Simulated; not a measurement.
# Ba2YbReO6, PBE: a self-consistent calculation at fixed positions

Program: an electronic-structure code (development build), plane waves with its own PAW datasets. The cell is a slab in vacuum. It was generated, and needn't be a real material.

## Input

Lengths are in Å, energies in eV and positions fractional. Keys for the starting density, mixing and convergence are left out.

```yaml
crystal:
  lattice:
    - [5.901877, 0.0, 0.0]
    - [2.943819, 5.090387, 0.0]
    - [0.0, 0.0, 13.22949]
  atoms:
    - { symbol: Ba, position: [0.69463, 0.712377, 0.050612] }
    - { symbol: Ba, position: [0.003984, 0.062818, 0.228345] }
    - { symbol: Yb, position: [0.374507, 0.370666, 0.130845], spin: 1.0 }
    - { symbol: Re, position: [0.708148, 0.701331, 0.315369], spin: -2.0 }
    - { symbol: O, position: [0.202594, 0.205902, 0.046426] }
    - { symbol: O, position: [0.21564, 0.690554, 0.049138] }
    - { symbol: O, position: [0.546297, 0.543702, 0.230648] }
    - { symbol: O, position: [0.537703, 0.038955, 0.228375] }
    - { symbol: O, position: [0.028991, 0.559641, 0.230664] }
    - { symbol: O, position: [0.69159, 0.21452, 0.052536] }
kpoints:
  mp_grid: { grid: [4, 4, 1], shift: [0.5, 0.5, 0.0] }
magnetization:
  spin_polarized: true
scf:
  occupations: { method: fermi_dirac }
hamiltonian:
  pseudopotentials: { kind: paw }
  xc: pbe
basis:
  ecutwfc: 420
```

## Result

- Free energy: -39965.4191 eV per cell, -3996.5419 eV per atom (its zero depends on the PAW datasets)
- Energy extrapolated to zero smearing: -39965.2957 eV per cell
- Valence electrons: 95
- k-points at the start of the run: 8
- Spin: collinear
- Total spin moment of the cell: about -1.0 μB

Electrons near each atom are the smooth valence density's integral over a sphere (radii in Å: Ba 1.40, Yb 1.40, Re 1.40, O 0.95). The spheres may overlap, only waves up to 11 Å⁻¹ are summed, and the values aren't ionic charges. The spin moments are the program's own, from other spheres that don't overlap.

| Atom | Electrons | Spin moment, μB |
|---|---|---|
| Ba 1 | 7.34 | -0.01 |
| Ba 2 | 7.36 | -0.01 |
| Yb 3 | 22.99 | 0.92 |
| Re 4 | 13.53 | -1.31 |
| O 5 | 5.50 | 0.49 |
| O 6 | 5.54 | 0.45 |
| O 7 | 5.64 | -0.10 |
| O 8 | 5.62 | -0.09 |
| O 9 | 5.62 | -0.10 |
| O 10 | 5.58 | 0.37 |

Long-wave Fourier components of the smooth valence density, as the integral over the cell of the density times exp(-iG·r), in electrons:

| h k l | d, Å | Re | Im |
|---|---|---|---|
| 0 0 1 | 13.229 | 39.7 | -65.5 |
| 0 0 2 | 6.615 | -14.0 | -33.3 |
| 1 0 0 | 5.109 | -17.6 | -1.00 |
| 1 1 0 | 5.103 | -10.3 | 13.6 |
| 0 1 0 | 5.090 | -17.5 | -3.46 |
| 1 0 1 | 4.766 | -7.60 | -1.12 |
| 1 0 -1 | 4.766 | -11.1 | -26.3 |
| 1 1 1 | 4.761 | 12.1 | 24.4 |
| 1 1 -1 | 4.761 | -5.95 | 7.15 |
| 0 1 1 | 4.751 | -9.03 | -1.08 |
| 0 1 -1 | 4.751 | -7.53 | -26.8 |
| 0 0 3 | 4.410 | -0.14 | -5.96 |
| 1 0 2 | 4.043 | -18.1 | 4.00 |
| 1 0 -2 | 4.043 | 21.7 | -19.8 |

This state isn't known to be the ground state.
